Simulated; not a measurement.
# Al4Tb2Ge2Ni, PBE: a self-consistent calculation at fixed positions

Program: an electronic-structure code (development build), plane waves with its own PAW datasets. The cell is a slab in vacuum. It was generated, and needn't be a real material.

## Input

Lengths are in Å, energies in eV and positions fractional. Keys for the starting density, mixing and convergence are left out.

```yaml
crystal:
  lattice:
    - [4.213611, 0.0, 0.0]
    - [2.135891, -10.086941, 0.0]
    - [0.0, 0.0, 16.926177]
  atoms:
    - { symbol: Al, position: [0.410941, 0.144758, 0.034566] }
    - { symbol: Al, position: [0.916957, 0.196035, 0.171882] }
    - { symbol: Al, position: [0.531013, 0.903901, 0.079602] }
    - { symbol: Al, position: [0.007039, 0.948331, 0.201801] }
    - { symbol: Tb, position: [0.815663, 0.382402, 0.024962] }
    - { symbol: Tb, position: [0.169311, 0.668753, 0.119511] }
    - { symbol: Ge, position: [0.607485, 0.764441, 0.232618] }
    - { symbol: Ge, position: [0.290128, 0.38251, 0.146277] }
    - { symbol: Ni, position: [0.008017, 0.996028, 0.055661] }
kpoints:
  mp_grid: { grid: [5, 2, 1], shift: [0.0, 0.0, 0.0] }
magnetization:
  spin_polarized: false
scf:
  occupations: { method: fermi_dirac }
  lower_state_search: "off"
hamiltonian:
  pseudopotentials: { kind: paw }
  xc: pbe
basis:
  ecutwfc: 420
```

## Result

- Free energy: -36455.1074 eV per cell, -4050.5675 eV per atom (its zero depends on the PAW datasets)
- Energy extrapolated to zero smearing: -36454.2001 eV per cell
- Valence electrons: 96
- k-points at the start of the run: 6
- Spin: not polarised

Electrons near each atom are the smooth valence density's integral over a sphere (radii in Å: Al 1.40, Tb 1.40, Ge 1.40, Ni 1.38). The spheres may overlap, only waves up to 11 Å⁻¹ are summed, and the values aren't ionic charges.

| Atom | Electrons |
|---|---|
| Al 1 | 1.97 |
| Al 2 | 1.84 |
| Al 3 | 2.20 |
| Al 4 | 1.93 |
| Tb 5 | 16.86 |
| Tb 6 | 16.83 |
| Ge 7 | 12.70 |
| Ge 8 | 12.84 |
| Ni 9 | 17.67 |

Long-wave Fourier components of the smooth valence density, as its integral over the cell times exp(-iG·r), in electrons:

| h k l | d, Å | Re | Im |
|---|---|---|---|
| 0 0 1 | 16.926 | 66.0 | -53.7 |
| 0 1 0 | 10.087 | -5.99 | 6.17 |
| 0 1 1 | 8.665 | 9.61 | -1.18 |
| 0 1 -1 | 8.665 | -17.8 | -10.0 |
| 0 0 2 | 8.463 | 14.9 | -56.3 |
| 0 1 2 | 6.483 | 7.00 | -13.5 |
| 0 1 -2 | 6.483 | -2.52 | -26.1 |
| 0 0 3 | 5.642 | -4.83 | -29.0 |
| 0 2 0 | 5.043 | -1.05 | 17.2 |
| 0 1 3 | 4.924 | 1.29 | -13.3 |
| 0 1 -3 | 4.924 | 18.1 | -14.3 |
| 0 2 1 | 4.833 | 15.7 | 23.4 |
| 0 2 -1 | 4.833 | 3.94 | 3.35 |
| 0 2 2 | 4.332 | 27.5 | 6.31 |

This state isn't known to be the ground state.
